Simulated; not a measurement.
# Mg2I4Ge, r2SCAN: a self-consistent calculation at fixed positions

Program: an electronic-structure code (development build), plane waves with its own PAW datasets. The cell is a crystal's, with a point defect. It was generated, and needn't be a real material.

## Input

Lengths are in Å, energies in eV and positions fractional. Keys for the starting density, mixing and convergence are left out.

```yaml
crystal:
  lattice:
    - [6.637598, 3.589564, 0.017934]
    - [-2.242705, 3.641825, 0.187704]
    - [-0.140232, 0.277099, 7.421036]
  atoms:
    - { symbol: Mg, position: [0.008224, 0.977147, 0.02074] }
    - { symbol: Mg, position: [0.5055, 0.44915, 0.039111] }
    - { symbol: I, position: [0.171936, 0.535387, 0.772451] }
    - { symbol: I, position: [0.609519, 0.049836, 0.751334] }
    - { symbol: I, position: [0.335536, 0.899183, 0.21603] }
    - { symbol: I, position: [0.835414, 0.522345, 0.252605] }
    - { symbol: Ge, position: [0.030671, 0.888168, 0.439183] }
kpoints:
  mp_grid: { grid: [3, 4, 3], shift: [0.5, 0.0, 0.0] }
magnetization:
  spin_polarized: false
scf:
  occupations: { method: fermi_dirac, width: 0.0183 }
  lower_state_search: "off"
hamiltonian:
  pseudopotentials: { kind: paw }
  xc: r2scan
total_charge: 1
basis:
  ecutwfc: 500
```

## Result

- Free energy: -38276.9344 eV per cell, -5468.1335 eV per atom (its zero depends on the PAW datasets)
- Energy extrapolated to zero smearing: -38276.9303 eV per cell
- Valence electrons: 101
- k-points at the start of the run: 19
- Spin: not polarised

Electrons near each atom are the smooth valence density's integral over a sphere (radii in Å: Mg 1.40, I 1.40, Ge 1.40). The spheres may overlap, only waves up to 11 Å⁻¹ are summed, and the values aren't ionic charges.

| Atom | Electrons |
|---|---|
| Mg 1 | 8.66 |
| Mg 2 | 8.69 |
| I 3 | 15.05 |
| I 4 | 15.03 |
| I 5 | 15.13 |
| I 6 | 15.12 |
| Ge 7 | 12.57 |

Long-wave Fourier components of the smooth valence density, as its integral over the cell times exp(-iG·r), in electrons:

| h k l | d, Å | Re | Im |
|---|---|---|---|
| 1 0 0 | 7.534 | 7.93 | -6.41 |
| 0 0 1 | 7.400 | 11.1 | -7.72 |
| 1 0 1 | 5.301 | -8.85 | -10.5 |
| 1 0 -1 | 5.258 | -14.2 | 5.52 |
| 0 1 0 | 4.259 | 6.27 | 14.1 |
| 0 1 1 | 3.836 | 5.50 | -5.91 |
| 1 -1 0 | 3.800 | -13.4 | -14.7 |
| 2 0 0 | 3.767 | 9.49 | -6.07 |
| 0 0 2 | 3.700 | -24.1 | 0.85 |
| 1 1 0 | 3.621 | 8.29 | 8.34 |
| 0 1 -1 | 3.561 | -17.7 | -5.49 |
| 1 -1 -1 | 3.485 | 35.9 | 12.5 |
| 2 0 1 | 3.368 | 41.2 | 2.95 |
| 1 1 1 | 3.356 | -31.1 | -11.5 |

This state isn't known to be the ground state.
